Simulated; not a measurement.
# Be2B, r2SCAN: a self-consistent calculation at fixed positions

Program: an electronic-structure code (development build), plane waves with its own PAW datasets. The cell is a slab in vacuum. It was generated, and needn't be a real material.

## Input

Lengths are in Å, energies in eV and positions fractional. Keys for the starting density, mixing and convergence are left out.

```yaml
crystal:
  lattice:
    - [3.400548, 0.0, 0.0]
    - [1.524984, -2.85117, 0.0]
    - [0.0, 0.0, 14.618097]
  atoms:
    - { symbol: Be, position: [0.490213, 0.426634, 0.151573] }
    - { symbol: Be, position: [0.838323, 0.800002, 0.05902] }
    - { symbol: B, position: [0.186815, 0.113351, 0.080121] }
kpoints:
  mp_grid: { grid: [6, 6, 1], shift: [0.0, 0.0, 0.0] }
magnetization:
  spin_polarized: false
scf:
  occupations: { method: fermi_dirac }
  lower_state_search: "off"
hamiltonian:
  pseudopotentials: { kind: paw }
  xc: r2scan
basis:
  ecutwfc: 500
```

## Result

- Free energy: -340.1192 eV per cell, -113.3731 eV per atom (its zero depends on the PAW datasets)
- Energy extrapolated to zero smearing: -340.0958 eV per cell
- Valence electrons: 7
- k-points at the start of the run: 20
- Spin: not polarised

Electrons near each atom are the smooth valence density's integral over a sphere (radii in Å: Be 1.31, B 1.15). The spheres may overlap, only waves up to 11 Å⁻¹ are summed, and the values aren't ionic charges.

| Atom | Electrons |
|---|---|
| Be 1 | 1.62 |
| Be 2 | 2.12 |
| B 3 | 2.73 |

Long-wave Fourier components of the smooth valence density, as its integral over the cell times exp(-iG·r), in electrons:

| h k l | d, Å | Re | Im |
|---|---|---|---|
| 0 0 1 | 14.618 | 5.44 | -3.61 |
| 0 0 2 | 7.309 | 2.15 | -4.89 |
| 0 0 3 | 4.873 | -0.50 | -3.86 |
| 0 0 4 | 3.655 | -1.53 | -2.10 |
| 1 0 0 | 2.999 | 0.40 | -0.94 |
| 1 0 1 | 2.937 | -0.06 | -0.84 |
| 1 0 -1 | 2.937 | 0.88 | -0.69 |
| 0 0 5 | 2.924 | -1.44 | -0.77 |
| 0 1 0 | 2.851 | 0.82 | -0.62 |
| 1 1 0 | 2.841 | -0.36 | -0.70 |
| 0 1 1 | 2.798 | 0.40 | -0.81 |
| 0 1 -1 | 2.798 | 1.07 | -0.17 |
| 1 1 1 | 2.789 | -0.64 | -0.50 |
| 1 1 -1 | 2.789 | -0.05 | -0.74 |

This state isn't known to be the ground state.
